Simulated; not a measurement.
# Yb4Br8, a composed functional: a self-consistent calculation at fixed positions

Program: an electronic-structure code (development build), plane waves with its own PAW datasets. The cell is strained, with displaced atoms. It was generated, and needn't be a real material.

## Input

Lengths are in Å, energies in eV and positions fractional. Keys for the starting density, mixing and convergence are left out.

```yaml
crystal:
  lattice:
    - [6.558837, -0.020702, -0.01626]
    - [-0.032356, 6.907336, 4.313012]
    - [0.010922, -6.831838, 4.193286]
  atoms:
    - { symbol: Yb, position: [0.025676, 0.002403, 0.033338] }
    - { symbol: Yb, position: [0.978854, 0.468585, 0.498048] }
    - { symbol: Yb, position: [0.467513, 0.506199, 0.99806] }
    - { symbol: Yb, position: [0.525373, 0.038171, 0.536196] }
    - { symbol: Br, position: [0.287409, 0.65552, 0.363531] }
    - { symbol: Br, position: [0.277766, 0.158727, 0.809968] }
    - { symbol: Br, position: [0.750396, 0.816307, 0.140712] }
    - { symbol: Br, position: [0.738898, 0.330275, 0.690144] }
    - { symbol: Br, position: [0.801603, 0.323613, 0.150929] }
    - { symbol: Br, position: [0.751072, 0.822732, 0.678118] }
    - { symbol: Br, position: [0.213404, 0.145083, 0.307809] }
    - { symbol: Br, position: [0.20652, 0.672793, 0.827887] }
kpoints:
  mp_grid: { grid: [3, 3, 3], shift: [0.5, 0.0, 0.0] }
magnetization:
  spin_polarized: false
scf:
  occupations: { method: fermi_dirac }
  lower_state_search: "off"
hamiltonian:
  pseudopotentials: { kind: paw }
  xc:
    exchange: { pbe: { weight: 1.0, kappa: 0.477, mu: 0.129 } }
    correlation: lda
basis:
  ecutwfc: 420
```

## Result

- Free energy: -77165.6320 eV per cell, -6430.4693 eV per atom (its zero depends on the PAW datasets)
- Energy extrapolated to zero smearing: -77165.6261 eV per cell
- Valence electrons: 152
- k-points at the start of the run: 14
- Spin: not polarised

Electrons near each atom are the smooth valence density's integral over a sphere (radii in Å: Yb 1.40, Br 1.40). The spheres may overlap, only waves up to 11 Å⁻¹ are summed, and the values aren't ionic charges.

| Atom | Electrons |
|---|---|
| Yb 1 | 22.36 |
| Yb 2 | 22.13 |
| Yb 3 | 22.08 |
| Yb 4 | 22.20 |
| Br 5 | 6.12 |
| Br 6 | 6.23 |
| Br 7 | 6.16 |
| Br 8 | 6.26 |
| Br 9 | 6.18 |
| Br 10 | 6.13 |
| Br 11 | 6.34 |
| Br 12 | 6.20 |

Long-wave Fourier components of the smooth valence density, as the integral over the cell of the density times exp(-iG·r), in electrons:

| h k l | d, Å | Re | Im |
|---|---|---|---|
| 0 1 0 | 7.289 | 0.13 | -8.14 |
| 0 0 1 | 7.175 | 1.56 | 2.56 |
| 0 1 -1 | 6.869 | 0.72 | 8.85 |
| 1 0 0 | 6.559 | 2.36 | -1.20 |
| 1 -1 0 | 4.894 | -0.80 | 1.68 |
| 1 1 0 | 4.857 | 1.66 | -0.86 |
| 1 0 -1 | 4.843 | 3.08 | 0.41 |
| 1 0 1 | 4.839 | -1.24 | -20.9 |
| 1 -1 1 | 4.758 | 81.9 | -9.36 |
| 1 1 -1 | 4.729 | 80.8 | 7.60 |
| 0 1 1 | 4.253 | 1.14 | 7.94 |
| 0 2 -1 | 4.062 | 1.24 | 3.31 |
| 0 1 -2 | 4.003 | -1.87 | 13.6 |
| 0 2 0 | 3.644 | 53.7 | -5.18 |

This state isn't known to be the ground state.
